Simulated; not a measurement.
# SmPd2GaI, r2SCAN: a self-consistent calculation at fixed positions

Program: an electronic-structure code (development build), plane waves with its own PAW datasets. The cell is a crystal's, with a point defect. It was generated, and needn't be a real material.

## Input

Lengths are in Å, energies in eV and positions fractional. Keys for the starting density, mixing and convergence are left out.

```yaml
crystal:
  lattice:
    - [-0.052534, 4.588318, -0.057811]
    - [4.611022, -0.052534, -0.00313]
    - [2.283109, 2.339275, -5.887445]
  atoms:
    - { symbol: Sm, position: [0.004729, 0.926815, 0.052509] }
    - { symbol: Pd, position: [0.765787, 0.281402, 0.519079] }
    - { symbol: Pd, position: [0.25745, 0.702962, 0.566119] }
    - { symbol: Ga, position: [0.43592, 0.444474, 0.194563] }
    - { symbol: I, position: [0.567256, 0.657019, 0.740606] }
kpoints:
  mp_grid: { grid: [4, 4, 3], shift: [0.5, 0.5, 0.0] }
magnetization:
  spin_polarized: false
scf:
  occupations: { method: fermi_dirac, width: 0.0894 }
  lower_state_search: standard
hamiltonian:
  pseudopotentials: { kind: paw }
  xc: r2scan
basis:
  ecutwfc: 500
```

## Result

- Free energy: -33542.3358 eV per cell, -6708.4672 eV per atom (its zero depends on the PAW datasets)
- Energy extrapolated to zero smearing: -33542.2744 eV per cell
- Valence electrons: 82
- k-points at the start of the run: 24
- Spin: not polarised

Electrons near each atom are the smooth valence density's integral over a sphere (radii in Å: Sm 1.40, Pd 1.40, Ga 1.40, I 1.40). The spheres may overlap, only waves up to 11 Å⁻¹ are summed, and the values aren't ionic charges.

| Atom | Electrons |
|---|---|
| Sm 1 | 13.63 |
| Pd 2 | 17.23 |
| Pd 3 | 17.66 |
| Ga 4 | 11.88 |
| I 5 | 15.64 |

Long-wave Fourier components of the smooth valence density, as its integral over the cell times exp(-iG·r), in electrons:

| h k l | d, Å | Re | Im |
|---|---|---|---|
| 0 0 1 | 5.856 | -15.0 | 7.52 |
| 1 0 1 | 4.307 | 2.16 | -9.33 |
| 0 1 1 | 4.292 | -3.08 | 1.46 |
| 0 1 0 | 4.287 | -14.0 | 11.7 |
| 1 0 0 | 4.235 | -9.39 | 0.64 |
| 1 -1 0 | 3.289 | 2.61 | 4.90 |
| 1 1 1 | 3.215 | 4.43 | 6.10 |
| 1 0 2 | 3.010 | 15.3 | 3.12 |
| 0 1 2 | 2.982 | 20.5 | -2.11 |
| 0 1 -1 | 2.977 | 23.2 | 4.99 |
| 1 0 -1 | 2.937 | 9.21 | 1.56 |
| 0 0 2 | 2.928 | 8.76 | -23.4 |
| 1 -1 1 | 2.888 | 23.1 | -14.5 |
| 1 -1 -1 | 2.848 | 37.5 | 1.86 |

This state isn't known to be the ground state.
